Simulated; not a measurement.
# Sr2H2Ge2Ga2, a composed functional: a self-consistent calculation at fixed positions

Program: an electronic-structure code (development build), plane waves with its own PAW datasets. The cell is strained, with displaced atoms. It was generated, and needn't be a real material.

## Input

Lengths are in Å, energies in eV and positions fractional. Keys for the starting density, mixing and convergence are left out.

```yaml
crystal:
  lattice:
    - [6.270398, 3.749273, 0.16386]
    - [-1.970949, 3.542841, 0.037109]
    - [0.074588, 0.093494, 4.807046]
  atoms:
    - { symbol: Sr, position: [0.00341, 0.993694, 0.990918] }
    - { symbol: Sr, position: [0.490663, 0.500822, 0.996709] }
    - { symbol: H, position: [0.334832, 0.005101, 0.908078] }
    - { symbol: H, position: [0.838523, 0.498695, 0.909003] }
    - { symbol: Ge, position: [0.160555, 0.503201, 0.435276] }
    - { symbol: Ge, position: [0.670119, 0.00345, 0.434442] }
    - { symbol: Ga, position: [0.333062, 0.999476, 0.565408] }
    - { symbol: Ga, position: [0.830732, 0.506387, 0.565868] }
kpoints:
  mp_grid: { grid: [3, 5, 4], shift: [0.0, 0.5, 0.5] }
magnetization:
  spin_polarized: false
scf:
  occupations: { method: cold, width: 0.0498 }
  lower_state_search: "off"
hamiltonian:
  pseudopotentials: { kind: paw }
  xc: { exchange: pbe, correlation: none }
basis:
  ecutwfc: 420
```

## Result

- Free energy: -23007.0487 eV per cell, -2875.8811 eV per atom (its zero depends on the PAW datasets)
- Energy extrapolated to zero smearing: -23007.0487 eV per cell
- Valence electrons: 76
- k-points at the start of the run: 30
- Spin: not polarised

Electrons near each atom are the smooth valence density's integral over a sphere (radii in Å: Sr 1.40, H 0.66, Ge 1.40, Ga 1.40). The spheres may overlap, only waves up to 11 Å⁻¹ are summed, and the values aren't ionic charges.

| Atom | Electrons |
|---|---|
| Sr 1 | 8.13 |
| Sr 2 | 8.12 |
| H 3 | 0.74 |
| H 4 | 0.73 |
| Ge 5 | 13.19 |
| Ge 6 | 13.18 |
| Ga 7 | 12.38 |
| Ga 8 | 12.41 |

Long-wave Fourier components of the smooth valence density, as its integral over the cell times exp(-iG·r), in electrons:

| h k l | d, Å | Re | Im |
|---|---|---|---|
| 1 0 0 | 7.297 | 0.56 | -0.20 |
| 0 0 1 | 4.803 | -26.6 | 0.82 |
| 1 0 1 | 4.098 | -0.24 | -0.86 |
| 0 1 0 | 4.052 | 0.01 | 0.68 |
| 1 0 -1 | 3.931 | -0.54 | -0.82 |
| 2 0 0 | 3.648 | -10.4 | 0.12 |
| 1 1 0 | 3.589 | -10.4 | 0.65 |
| 1 -1 0 | 3.497 | -10.5 | -0.58 |
| 0 1 1 | 3.123 | -0.17 | -0.05 |
| 0 1 -1 | 3.071 | 0.16 | -0.28 |
| 2 0 1 | 2.970 | 12.0 | 2.76 |
| 1 1 1 | 2.928 | 38.9 | -1.85 |
| 2 0 -1 | 2.844 | 38.1 | 2.57 |
| 1 -1 1 | 2.836 | 38.0 | -0.93 |

This state isn't known to be the ground state.
